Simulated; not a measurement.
# Ca2Ge4O10, PBE: a self-consistent calculation at fixed positions

Program: an electronic-structure code (development build), plane waves with its own PAW datasets. The cell is a slab in vacuum. It was generated, and needn't be a real material.

## Input

Lengths are in Å, energies in eV and positions fractional. Keys for the starting density, mixing and convergence are left out.

```yaml
crystal:
  lattice:
    - [5.337278, 0.0, 0.0]
    - [1.432937, -6.506608, 0.0]
    - [0.0, 0.0, 20.51463973]
  atoms:
    - { symbol: Ca, position: [0.792108, 0.793629, 0.42793371] }
    - { symbol: Ca, position: [0.873626, 0.45229, 0.58006721] }
    - { symbol: Ge, position: [0.314505, 0.64155, 0.50644502] }
    - { symbol: Ge, position: [0.315766, 0.11863, 0.50265708] }
    - { symbol: Ge, position: [0.760844, 0.306575, 0.43355832] }
    - { symbol: Ge, position: [0.902182, 0.982206, 0.58542119] }
    - { symbol: O, position: [0.288099, 0.409006, 0.52198036] }
    - { symbol: O, position: [0.425214, 0.883635, 0.49103402] }
    - { symbol: O, position: [0.047973, 0.152242, 0.4365165] }
    - { symbol: O, position: [0.440341, 0.65928, 0.58566175] }
    - { symbol: O, position: [0.634301, 0.086537, 0.55162639] }
    - { symbol: O, position: [0.195332, 0.608847, 0.41433825] }
    - { symbol: O, position: [0.98106, 0.753576, 0.52153907] }
    - { symbol: O, position: [0.133984, 0.108859, 0.57433857] }
    - { symbol: O, position: [0.650911, 0.500645, 0.4792208] }
    - { symbol: O, position: [0.582271, 0.148087, 0.43817276] }
kpoints:
  mp_grid: { grid: [4, 3, 1], shift: [0.5, 0.5, 0.0] }
magnetization:
  spin_polarized: false
scf:
  occupations: { method: fermi_dirac, width: 0.0106 }
  lower_state_search: "off"
hamiltonian:
  pseudopotentials: { kind: paw }
  xc: pbe
efield:
  axis: 3
  dipole_correction: true
basis:
  ecutwfc: 420
```

## Result

- Free energy: -26481.0960 eV per cell, -1655.0685 eV per atom (its zero depends on the PAW datasets)
- Energy extrapolated to zero smearing: -26481.0890 eV per cell
- Valence electrons: 136
- k-points at the start of the run: 6
- Spin: not polarised

Electrons near each atom are the smooth valence density's integral over a sphere (radii in Å: Ca 1.40, Ge 1.40, O 0.95). The spheres may overlap, only waves up to 11 Å⁻¹ are summed, and the values aren't ionic charges.

| Atom | Electrons |
|---|---|
| Ca 1 | 8.65 |
| Ca 2 | 8.46 |
| Ge 3 | 15.67 |
| Ge 4 | 15.34 |
| Ge 5 | 15.99 |
| Ge 6 | 14.84 |
| O 7 | 5.90 |
| O 8 | 6.02 |
| O 9 | 5.81 |
| O 10 | 5.61 |
| O 11 | 5.88 |
| O 12 | 5.52 |
| O 13 | 5.79 |
| O 14 | 5.93 |
| O 15 | 5.95 |
| O 16 | 5.95 |

Long-wave Fourier components of the smooth valence density, as the integral over the cell of the density times exp(-iG·r), in electrons:

| h k l | d, Å | Re | Im |
|---|---|---|---|
| 0 0 1 | 20.515 | -126 | 3.21 |
| 0 0 2 | 10.257 | 97.8 | -4.85 |
| 0 0 3 | 6.838 | -60.6 | 4.18 |
| 0 1 0 | 6.507 | 6.02 | -4.15 |
| 0 1 1 | 6.202 | -8.12 | 8.60 |
| 0 1 -1 | 6.202 | -2.43 | -0.88 |
| 0 1 2 | 5.494 | 8.47 | -10.8 |
| 0 1 -2 | 5.494 | -2.04 | 5.05 |
| 1 0 0 | 5.212 | 1.54 | 0.58 |
| 0 0 4 | 5.129 | 23.9 | -1.61 |
| 1 0 1 | 5.052 | 3.24 | 5.21 |
| 1 0 -1 | 5.052 | -2.22 | -2.26 |
| 0 1 3 | 4.714 | -7.24 | 9.52 |
| 0 1 -3 | 4.714 | 6.55 | -7.72 |

This state isn't known to be the ground state.
